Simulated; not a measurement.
# O6Nd2Sn2, a composed functional: a self-consistent calculation at fixed positions

Program: an electronic-structure code (development build), plane waves with its own PAW datasets. The cell is a known structure type with other elements put in, then strained and with its atoms displaced. It was generated, and needn't be a real material.

## Input

Lengths are in Å, energies in eV and positions fractional. Keys for the starting density, mixing and convergence are left out.

```yaml
crystal:
  lattice:
    - [2.895749, 1.60814, 4.685466]
    - [-2.755702, 1.592762, 4.604634]
    - [0.056706, -3.444464, 4.731711]
  atoms:
    - { symbol: O, position: [0.821086, 0.701163, 0.252236] }
    - { symbol: O, position: [0.250122, 0.803516, 0.748283] }
    - { symbol: O, position: [0.712997, 0.240854, 0.786584] }
    - { symbol: O, position: [0.205689, 0.304837, 0.746442] }
    - { symbol: O, position: [0.768613, 0.200494, 0.288578] }
    - { symbol: O, position: [0.287685, 0.767912, 0.195883] }
    - { symbol: Nd, position: [0.26143, 0.2591, 0.22838] }
    - { symbol: Nd, position: [0.705245, 0.760509, 0.748462] }
    - { symbol: Sn, position: [0.00581, 0.979597, 0.018088] }
    - { symbol: Sn, position: [0.497414, 0.490605, 0.497871] }
kpoints:
  mp_grid: { grid: [4, 4, 4], shift: [0.5, 0.0, 0.0] }
magnetization:
  spin_polarized: false
scf:
  occupations: { method: fermi_dirac }
  lower_state_search: "off"
hamiltonian:
  pseudopotentials: { kind: paw }
  xc: { exchange: { pbe: 0.12, rpw86: 0.88 }, correlation: pbe }
basis:
  ecutwfc: 420
```

## Result

- Free energy: -30337.6181 eV per cell, -3033.7618 eV per atom (its zero depends on the PAW datasets)
- Energy extrapolated to zero smearing: -30337.0462 eV per cell
- Valence electrons: 92
- k-points at the start of the run: 32
- Spin: not polarised

Electrons near each atom are the smooth valence density's integral over a sphere (radii in Å: O 0.95, Nd 1.40, Sn 1.40). The spheres may overlap, only waves up to 11 Å⁻¹ are summed, and the values aren't ionic charges.

| Atom | Electrons |
|---|---|
| O 1 | 5.81 |
| O 2 | 5.82 |
| O 3 | 5.71 |
| O 4 | 5.75 |
| O 5 | 5.78 |
| O 6 | 5.81 |
| Nd 7 | 11.51 |
| Nd 8 | 11.53 |
| Sn 9 | 13.55 |
| Sn 10 | 12.78 |

Long-wave Fourier components of the smooth valence density, as its integral over the cell times exp(-iG·r), in electrons:

| h k l | d, Å | Re | Im |
|---|---|---|---|
| 0 0 1 | 4.798 | 2.67 | -0.89 |
| 1 0 0 | 4.672 | -1.54 | -1.29 |
| 1 1 1 | 4.670 | 3.86 | -1.23 |
| 0 1 0 | 4.580 | 0.89 | 0.73 |
| 1 0 1 | 4.105 | 11.7 | -7.49 |
| 1 1 0 | 4.027 | 11.9 | 0.93 |
| 0 1 1 | 4.023 | 12.1 | 2.08 |
| 1 1 2 | 2.925 | 20.1 | 3.30 |
| 1 0 -1 | 2.897 | 18.5 | 0.81 |
| 0 1 -1 | 2.881 | 19.3 | 2.19 |
| 2 1 1 | 2.869 | 19.4 | 2.14 |
| 1 -1 0 | 2.825 | 17.2 | 0.17 |
| 1 2 1 | 2.798 | 19.9 | 5.07 |
| 1 0 2 | 2.502 | -7.74 | -1.32 |

This state isn't known to be the ground state.
